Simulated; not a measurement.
# RhNCe, a composed functional: a self-consistent calculation at fixed positions

Program: an electronic-structure code (development build), plane waves with its own PAW datasets. The cell is a known structure type with other elements put in, at an estimated volume. It was generated, and needn't be a real material.

## Input

Lengths are in Å, energies in eV and positions fractional. Keys for the starting density, mixing and convergence are left out.

```yaml
crystal:
  lattice:
    - [2.283496, 3.955126, 0.0]
    - [-2.283496, 3.955126, 0.0]
    - [0.0, 0.0, 4.302062]
  atoms:
    - { symbol: Rh, position: [0.6667, 0.6666, 0.0] }
    - { symbol: "N", position: [0.6667, 0.6666, 0.5] }
    - { symbol: Ce, position: [0.0, 0.0, 0.5] }
kpoints:
  mp_grid: { grid: [3, 3, 3], shift: [0, 0, 0] }
magnetization:
  spin_polarized: false
scf:
  occupations: { method: fermi_dirac }
hamiltonian:
  pseudopotentials: { kind: paw }
  xc: { preset: r2scan0, exx: 0.073 }
basis:
  ecutwfc: 500
```

## Result

The hybrid ran on the mesh above. Its free energy and density were then corrected to a 5×5×4 mesh, by adding the change that an r2SCAN run showed between the two meshes.

- Free energy: -13389.4495 eV per cell, -4463.1498 eV per atom (its zero depends on the PAW datasets)
- Valence electrons: 34
- k-points at the start of the run: 8
- Spin: not polarised

Electrons near each atom are the smooth valence density's integral over a sphere (radii in Å: Rh 1.40, N 1.02, Ce 1.40). The spheres may overlap, only waves up to 11 Å⁻¹ are summed, and the values aren't ionic charges.

| Atom | Electrons |
|---|---|
| Rh 1 | 16.10 |
| N 2 | 4.70 |
| Ce 3 | 9.09 |

Long-wave Fourier components of the smooth valence density, as its integral over the cell times exp(-iG·r), in electrons:

| h k l | d, Å | Re | Im |
|---|---|---|---|
| 0 0 1 | 4.302 | 2.26 | 0.00 |
| 0 1 0 | 3.955 | -1.99 | 14.7 |
| 1 0 0 | 3.955 | -1.98 | 14.8 |
| 1 1 0 | 3.955 | -1.98 | -14.8 |
| 0 1 1 | 2.912 | -7.86 | 6.09 |
| 0 1 -1 | 2.912 | -7.86 | 6.09 |
| 1 0 1 | 2.912 | -7.85 | 6.09 |
| 1 0 -1 | 2.912 | -7.85 | 6.09 |
| 1 1 1 | 2.912 | -7.85 | -6.09 |
| 1 1 -1 | 2.912 | -7.85 | -6.09 |
| 1 2 0 | 2.284 | 12.8 | 0.01 |
| 1 -1 0 | 2.284 | 12.8 | -0.01 |
| 2 1 0 | 2.284 | 12.8 | 0.00 |
| 0 0 2 | 2.151 | 12.0 | 0.00 |

This state isn't known to be the ground state.
